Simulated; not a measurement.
# P2K4Be, r2SCAN: a self-consistent calculation at fixed positions

Program: an electronic-structure code (development build), plane waves with its own PAW datasets. The cell is strained, with displaced atoms. It was generated, and needn't be a real material.

## Input

Lengths are in Å, energies in eV and positions fractional. Keys for the starting density, mixing and convergence are left out.

```yaml
crystal:
  lattice:
    - [5.671238, -0.045914, -0.012785]
    - [-2.875382, 4.895083, 0.015698]
    - [0.007343, -3.231971, 8.438166]
  atoms:
    - { symbol: P, position: [0.082855, 0.146136, 0.243348] }
    - { symbol: P, position: [0.937867, 0.864875, 0.7665] }
    - { symbol: K, position: [0.370981, 0.754312, 0.120205] }
    - { symbol: K, position: [0.624161, 0.238388, 0.855257] }
    - { symbol: K, position: [0.193383, 0.399931, 0.617212] }
    - { symbol: K, position: [0.784587, 0.58708, 0.378556] }
    - { symbol: Be, position: [0.986487, 0.987911, 0.994834] }
kpoints:
  mp_grid: { grid: [4, 4, 2], shift: [0.5, 0.0, 0.5] }
magnetization:
  spin_polarized: false
scf:
  occupations: { method: fermi_dirac }
  lower_state_search: "off"
hamiltonian:
  pseudopotentials: { kind: paw }
  xc: r2scan
basis:
  ecutwfc: 500
```

## Result

- Free energy: -7785.0613 eV per cell, -1112.1516 eV per atom (its zero depends on the PAW datasets)
- Energy extrapolated to zero smearing: -7785.0613 eV per cell
- Valence electrons: 48
- k-points at the start of the run: 16
- Spin: not polarised

Electrons near each atom are the smooth valence density's integral over a sphere (radii in Å: P 1.39, K 1.40, Be 1.31). The spheres may overlap, only waves up to 11 Å⁻¹ are summed, and the values aren't ionic charges.

| Atom | Electrons |
|---|---|
| P 1 | 4.40 |
| P 2 | 4.50 |
| K 3 | 7.83 |
| K 4 | 7.84 |
| K 5 | 7.84 |
| K 6 | 7.83 |
| Be 7 | 2.10 |

Long-wave Fourier components of the smooth valence density, as the integral over the cell of the density times exp(-iG·r), in electrons:

| h k l | d, Å | Re | Im |
|---|---|---|---|
| 0 0 1 | 8.444 | 1.42 | 0.67 |
| 1 -1 0 | 4.850 | 1.87 | 0.00 |
| 0 1 -1 | 4.781 | 0.82 | 0.63 |
| 1 0 0 | 4.778 | 2.14 | -0.21 |
| 1 -1 1 | 4.590 | -7.23 | -0.64 |
| 0 1 0 | 4.553 | -4.84 | -0.48 |
| 1 0 -1 | 4.546 | -6.02 | -0.77 |
| 0 0 2 | 4.222 | -5.91 | 0.35 |
| 1 -1 -1 | 3.904 | -7.99 | 1.06 |
| 1 0 1 | 3.855 | -7.98 | -0.36 |
| 0 1 -2 | 3.854 | -8.18 | 1.57 |
| 1 -1 2 | 3.525 | 16.0 | 2.28 |
| 0 1 1 | 3.518 | 17.3 | 1.82 |
| 1 0 -2 | 3.513 | 16.7 | -0.77 |

This state isn't known to be the ground state.
